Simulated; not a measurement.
# Rh6B2Tb2, PBE: a self-consistent calculation at fixed positions

Program: an electronic-structure code (development build), plane waves with its own PAW datasets. The cell matches entry 1511315 of the Crystallography Open Database, at 0.976 times its volume per atom.

## Input

Lengths are in Å, energies in eV and positions fractional. Keys for the starting density, mixing and convergence are left out.

```yaml
crystal:
  lattice:
    - [4.14109041, 0.0, 0.0]
    - [0.0, 8.28218081, 0.0]
    - [0.0, 0.0, 4.14109041]
  atoms:
    - { symbol: Rh, position: [0.0, 0.25, 0.5] }
    - { symbol: Rh, position: [0.0, 0.75, 0.5] }
    - { symbol: Rh, position: [0.5, 0.0, 0.5] }
    - { symbol: Rh, position: [0.5, 0.5, 0.5] }
    - { symbol: Rh, position: [0.5, 0.25, 0.0] }
    - { symbol: Rh, position: [0.5, 0.75, 0.0] }
    - { symbol: B, position: [0.5, 0.25, 0.5] }
    - { symbol: B, position: [0.5, 0.75, 0.5] }
    - { symbol: Tb, position: [0.0, 0.0, 0.0] }
    - { symbol: Tb, position: [0.0, 0.5, 0.0] }
kpoints:
  mp_grid: { grid: [4, 2, 4], shift: [0.0, 0.0, 0.0] }
magnetization:
  spin_polarized: true
scf:
  occupations: { method: fermi_dirac }
hamiltonian:
  pseudopotentials: { kind: paw }
  xc: pbe
basis:
  ecutwfc: 420
```

## Result

- Free energy: -58624.1916 eV per cell, -5862.4192 eV per atom (its zero depends on the PAW datasets)
- Energy extrapolated to zero smearing: -58623.9549 eV per cell
- Valence electrons: 146
- k-points at the start of the run: 12
- Spin: collinear
- Total spin moment of the cell: about 12.6 μB

Electrons near each atom are the smooth valence density's integral over a sphere (radii in Å: Rh 1.40, B 1.15, Tb 1.40). The spheres may overlap, only waves up to 11 Å⁻¹ are summed, and the values aren't ionic charges. The spin moments are the program's own, from other spheres that don't overlap.

| Atom | Electrons | Spin moment, μB |
|---|---|---|
| Rh 1 | 16.56 | 0.06 |
| Rh 2 | 16.56 | 0.06 |
| Rh 3 | 16.56 | 0.06 |
| Rh 4 | 16.56 | 0.06 |
| Rh 5 | 16.56 | 0.06 |
| Rh 6 | 16.56 | 0.06 |
| B 7 | 3.54 | 0.00 |
| B 8 | 3.54 | 0.00 |
| Tb 9 | 16.89 | 6.00 |
| Tb 10 | 16.89 | 6.00 |

Long-wave Fourier components of the smooth valence density, as its integral over the cell times exp(-iG·r), in electrons:

| h k l | d, Å | Re | Im |
|---|---|---|---|
| 0 0 1 | 4.141 | -2.02 | 0.00 |
| 1 0 0 | 4.141 | -2.02 | 0.00 |
| 0 2 0 | 4.141 | -2.02 | 0.00 |
| 1 0 1 | 2.928 | 4.12 | 0.00 |
| 1 0 -1 | 2.928 | 4.12 | 0.00 |
| 0 2 1 | 2.928 | 4.12 | 0.00 |
| 0 2 -1 | 2.928 | 4.12 | 0.00 |
| 1 2 0 | 2.928 | 4.12 | 0.00 |
| 1 -2 0 | 2.928 | 4.12 | 0.00 |
| 1 2 1 | 2.391 | 67.8 | 0.00 |
| 1 2 -1 | 2.391 | 67.8 | 0.00 |
| 1 -2 1 | 2.391 | 67.8 | 0.00 |
| 1 -2 -1 | 2.391 | 67.8 | 0.00 |
| 0 0 2 | 2.071 | 59.0 | 0.00 |

This state isn't known to be the ground state. An open f shell has many self-consistent states, and a run often ends in a higher one.
